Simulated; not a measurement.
# IAs4O6K, a composed functional: a self-consistent calculation at fixed positions

Program: an electronic-structure code (development build), plane waves with its own PAW datasets. The cell matches entry 1539001 of the Crystallography Open Database, at 1.005 times its volume per atom.

## Input

Lengths are in Å, energies in eV and positions fractional. Keys for the starting density, mixing and convergence are left out.

```yaml
crystal:
  lattice:
    - [5.29055193, 0.0, 0.0]
    - [-2.64527596, 4.58175221, 0.0]
    - [0.0, 0.0, 9.18558429]
  atoms:
    - { symbol: I, position: [0.0, 0.0, 0.0] }
    - { symbol: As, position: [0.3333, 0.6667, 0.21503] }
    - { symbol: As, position: [0.6666, 0.3333, 0.21503] }
    - { symbol: As, position: [0.3333, 0.6667, 0.78497] }
    - { symbol: As, position: [0.6667, 0.3334, 0.78497] }
    - { symbol: O, position: [0.5, 0.0, 0.3209] }
    - { symbol: O, position: [0.5, 0.5, 0.3209] }
    - { symbol: O, position: [0.0, 0.5, 0.3209] }
    - { symbol: O, position: [0.0, 0.5, 0.6791] }
    - { symbol: O, position: [0.5, 0.5, 0.6791] }
    - { symbol: O, position: [0.5, 0.0, 0.6791] }
    - { symbol: K, position: [0.0, 0.0, 0.5] }
kpoints:
  mp_grid: { grid: [4, 4, 2], shift: [0.0, 0.0, 0.5] }
magnetization:
  spin_polarized: false
scf:
  occupations: { method: methfessel_paxton, width: 0.2704 }
  lower_state_search: "off"
hamiltonian:
  pseudopotentials: { kind: paw }
  xc:
    exchange: { pbe: { weight: 1.0, kappa: 0.719, mu: 0.2345 } }
    correlation: pbe
basis:
  ecutwfc: 420
```

## Result

- Free energy: -31921.7532 eV per cell, -2660.1461 eV per atom (its zero depends on the PAW datasets)
- Energy extrapolated to zero smearing: -31921.7532 eV per cell
- Valence electrons: 122
- k-points at the start of the run: 10
- Spin: not polarised

Electrons near each atom are the smooth valence density's integral over a sphere (radii in Å: I 1.40, As 1.40, O 0.95, K 1.40). The spheres may overlap, only waves up to 11 Å⁻¹ are summed, and the values aren't ionic charges.

| Atom | Electrons |
|---|---|
| I 1 | 15.11 |
| As 2 | 15.02 |
| As 3 | 15.02 |
| As 4 | 15.02 |
| As 5 | 15.02 |
| O 6 | 5.77 |
| O 7 | 5.77 |
| O 8 | 5.77 |
| O 9 | 5.77 |
| O 10 | 5.77 |
| O 11 | 5.77 |
| K 12 | 7.77 |

Long-wave Fourier components of the smooth valence density, as the integral over the cell of the density times exp(-iG·r), in electrons:

| h k l | d, Å | Re | Im |
|---|---|---|---|
| 0 0 1 | 9.186 | 4.97 | 0.00 |
| 0 0 2 | 4.593 | -43.5 | 0.00 |
| 1 -1 0 | 4.582 | -14.9 | -0.01 |
| 0 1 0 | 4.582 | -14.9 | 0.00 |
| 1 0 0 | 4.582 | -14.9 | 0.00 |
| 1 -1 1 | 4.100 | 5.57 | 0.00 |
| 1 -1 -1 | 4.100 | 5.57 | 0.00 |
| 0 1 1 | 4.100 | 5.57 | -0.01 |
| 0 1 -1 | 4.100 | 5.57 | 0.01 |
| 1 0 1 | 4.100 | 5.57 | 0.01 |
| 1 0 -1 | 4.100 | 5.57 | -0.01 |
| 1 -1 2 | 3.244 | 40.6 | 0.01 |
| 1 -1 -2 | 3.244 | 40.6 | 0.01 |
| 0 1 2 | 3.244 | 40.6 | -0.01 |

This state isn't known to be the ground state.
